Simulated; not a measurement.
# Ge10Mn10Ca5, r2SCAN: a self-consistent calculation at fixed positions

Program: an electronic-structure code (development build), plane waves with its own PAW datasets. The cell is a slab in vacuum. It was generated, and needn't be a real material.

## Input

Lengths are in Å, energies in eV and positions fractional. Keys for the starting density, mixing and convergence are left out.

```yaml
crystal:
  lattice:
    - [6.235994, 0.0, 0.0]
    - [1.50022, 3.899566, 0.0]
    - [0.0, 0.0, 27.430691]
  atoms:
    - { symbol: Ge, position: [0.383664, 0.282038, 0.073961] }
    - { symbol: Ge, position: [0.63759, 0.160163, 0.215795] }
    - { symbol: Ge, position: [0.9236, 0.007555, 0.351304] }
    - { symbol: Ge, position: [0.185576, 0.858943, 0.497253] }
    - { symbol: Ge, position: [0.426126, 0.741962, 0.640916] }
    - { symbol: Ge, position: [0.971783, 0.506472, 0.105936] }
    - { symbol: Ge, position: [0.224363, 0.386321, 0.247003] }
    - { symbol: Ge, position: [0.495135, 0.238367, 0.387973] }
    - { symbol: Ge, position: [0.753681, 0.105272, 0.528252] }
    - { symbol: Ge, position: [0.033675, 0.943519, 0.669586] }
    - { symbol: Mn, position: [0.615284, 0.67472, 0.047819] }
    - { symbol: Mn, position: [0.86539, 0.564438, 0.196207] }
    - { symbol: Mn, position: [0.157382, 0.403858, 0.331952] }
    - { symbol: Mn, position: [0.390351, 0.296545, 0.477716] }
    - { symbol: Mn, position: [0.670752, 0.167627, 0.616533] }
    - { symbol: Mn, position: [0.726473, 0.147815, 0.123524] }
    - { symbol: Mn, position: [0.985733, 0.005003, 0.266755] }
    - { symbol: Mn, position: [0.26659, 0.854815, 0.408961] }
    - { symbol: Mn, position: [0.514123, 0.697489, 0.548274] }
    - { symbol: Mn, position: [0.800574, 0.554837, 0.689112] }
    - { symbol: Ca, position: [0.041192, 0.960097, 0.015176] }
    - { symbol: Ca, position: [0.303464, 0.852214, 0.156343] }
    - { symbol: Ca, position: [0.580393, 0.693561, 0.299577] }
    - { symbol: Ca, position: [0.810152, 0.605432, 0.446677] }
    - { symbol: Ca, position: [0.118095, 0.388821, 0.58392] }
kpoints:
  mp_grid: { grid: [3, 5, 1], shift: [0.0, 0.0, 0.0] }
magnetization:
  spin_polarized: false
scf:
  occupations: { method: methfessel_paxton, width: 0.0708 }
  lower_state_search: "off"
hamiltonian:
  pseudopotentials: { kind: paw }
  xc: r2scan
basis:
  ecutwfc: 500
```

## Result

- Free energy: -91166.3806 eV per cell, -3646.6552 eV per atom (its zero depends on the PAW datasets)
- Energy extrapolated to zero smearing: -91166.3811 eV per cell
- Valence electrons: 340
- k-points at the start of the run: 8
- Spin: not polarised

Electrons near each atom are the smooth valence density's integral over a sphere (radii in Å: Ge 1.40, Mn 1.40, Ca 1.40). The spheres may overlap, only waves up to 11 Å⁻¹ are summed, and the values aren't ionic charges.

| Atom | Electrons |
|---|---|
| Ge 1 | 13.09 |
| Ge 2 | 13.19 |
| Ge 3 | 13.17 |
| Ge 4 | 13.31 |
| Ge 5 | 13.11 |
| Ge 6 | 13.11 |
| Ge 7 | 13.22 |
| Ge 8 | 13.13 |
| Ge 9 | 13.17 |
| Ge 10 | 13.05 |
| Mn 11 | 14.16 |
| Mn 12 | 14.43 |
| Mn 13 | 14.49 |
| Mn 14 | 14.54 |
| Mn 15 | 14.35 |
| Mn 16 | 14.39 |
| Mn 17 | 14.53 |
| Mn 18 | 14.43 |
| Mn 19 | 14.49 |
| Mn 20 | 14.16 |
| Ca 21 | 8.29 |
| Ca 22 | 8.40 |
| Ca 23 | 8.43 |
| Ca 24 | 8.41 |
| Ca 25 | 8.42 |

Long-wave Fourier components of the smooth valence density, as its integral over the cell times exp(-iG·r), in electrons:

| h k l | d, Å | Re | Im |
|---|---|---|---|
| 0 0 1 | 27.431 | -78.4 | -93.0 |
| 0 0 2 | 13.715 | 12.4 | -73.1 |
| 0 0 3 | 9.144 | 17.5 | -6.24 |
| 0 0 4 | 6.858 | -14.6 | -8.10 |
| 1 0 0 | 5.820 | -1.13 | 11.5 |
| 1 0 1 | 5.693 | 3.28 | 6.79 |
| 1 0 -1 | 5.693 | 23.1 | 30.9 |
| 0 0 5 | 5.486 | -20.4 | -34.7 |
| 1 0 2 | 5.358 | 1.87 | -5.57 |
| 1 0 -2 | 5.358 | -80.0 | -24.1 |
| 1 0 3 | 4.910 | 9.39 | 3.18 |
| 1 0 -3 | 4.910 | 26.4 | -10.6 |
| 0 0 6 | 4.572 | 12.3 | -20.3 |
| 1 0 4 | 4.437 | 3.15 | 3.29 |

This state isn't known to be the ground state.
